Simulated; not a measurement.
# Te4In4Br4, PBE: a self-consistent calculation at fixed positions

Program: an electronic-structure code (development build), plane waves with its own PAW datasets. The cell is a slab in vacuum. It was generated, and needn't be a real material.

## Input

Lengths are in Å, energies in eV and positions fractional. Keys for the starting density, mixing and convergence are left out.

```yaml
crystal:
  lattice:
    - [7.684735, 0.0, 0.0]
    - [0.106168, 8.522251, 0.0]
    - [0.0, 0.0, 21.17506995]
  atoms:
    - { symbol: Te, position: [0.119835, 0.162394, 0.56647123] }
    - { symbol: Te, position: [0.622416, 0.958437, 0.43353292] }
    - { symbol: Te, position: [0.8674, 0.451756, 0.43427973] }
    - { symbol: Te, position: [0.376166, 0.666226, 0.56715497] }
    - { symbol: In, position: [0.303271, 0.919566, 0.49065418] }
    - { symbol: In, position: [0.794188, 0.17821, 0.50799826] }
    - { symbol: In, position: [0.711751, 0.693598, 0.50978643] }
    - { symbol: In, position: [0.193417, 0.436024, 0.49485785] }
    - { symbol: Br, position: [0.101619, 0.84957, 0.40172744] }
    - { symbol: Br, position: [0.608042, 0.271509, 0.59858456] }
    - { symbol: Br, position: [0.893813, 0.778975, 0.59441574] }
    - { symbol: Br, position: [0.396803, 0.352766, 0.40141544] }
kpoints:
  mp_grid: { grid: [3, 2, 1], shift: [0.0, 0.5, 0.0] }
magnetization:
  spin_polarized: false
scf:
  occupations: { method: fermi_dirac, width: 0.087 }
  lower_state_search: "off"
hamiltonian:
  pseudopotentials: { kind: paw }
  xc: pbe
efield:
  axis: 3
  dipole_correction: true
  amplitude: 0.221
basis:
  ecutwfc: 420
```

## Result

- Free energy: -61450.5385 eV per cell, -5120.8782 eV per atom (its zero depends on the PAW datasets)
- Energy extrapolated to zero smearing: -61450.5385 eV per cell
- Valence electrons: 144
- k-points at the start of the run: 3
- Spin: not polarised

Electrons near each atom are the smooth valence density's integral over a sphere (radii in Å: Te 1.40, In 1.40, Br 1.40). The spheres may overlap, only waves up to 11 Å⁻¹ are summed, and the values aren't ionic charges.

| Atom | Electrons |
|---|---|
| Te 1 | 14.08 |
| Te 2 | 14.12 |
| Te 3 | 14.09 |
| Te 4 | 14.10 |
| In 5 | 11.46 |
| In 6 | 11.46 |
| In 7 | 11.49 |
| In 8 | 11.39 |
| Br 9 | 6.07 |
| Br 10 | 6.07 |
| Br 11 | 6.12 |
| Br 12 | 6.04 |

Long-wave Fourier components of the smooth valence density, as the integral over the cell of the density times exp(-iG·r), in electrons:

| h k l | d, Å | Re | Im |
|---|---|---|---|
| 0 0 1 | 21.175 | -131 | 0.14 |
| 0 0 2 | 10.588 | 98.2 | -0.43 |
| 0 1 0 | 8.522 | 1.16 | 1.09 |
| 0 1 1 | 7.906 | -1.16 | -1.22 |
| 0 1 -1 | 7.906 | -0.98 | -1.13 |
| 1 0 0 | 7.684 | 0.29 | 1.57 |
| 1 0 1 | 7.223 | 5.09 | -1.17 |
| 1 0 -1 | 7.223 | -5.95 | -1.89 |
| 0 0 3 | 7.058 | -56.7 | 0.85 |
| 0 1 2 | 6.639 | 1.11 | 1.47 |
| 0 1 -2 | 6.639 | 0.55 | 1.20 |
| 1 0 2 | 6.219 | -10.5 | 0.65 |
| 1 0 -2 | 6.219 | 12.0 | 2.11 |
| 1 1 0 | 5.743 | -4.34 | -13.5 |

This state isn't known to be the ground state.
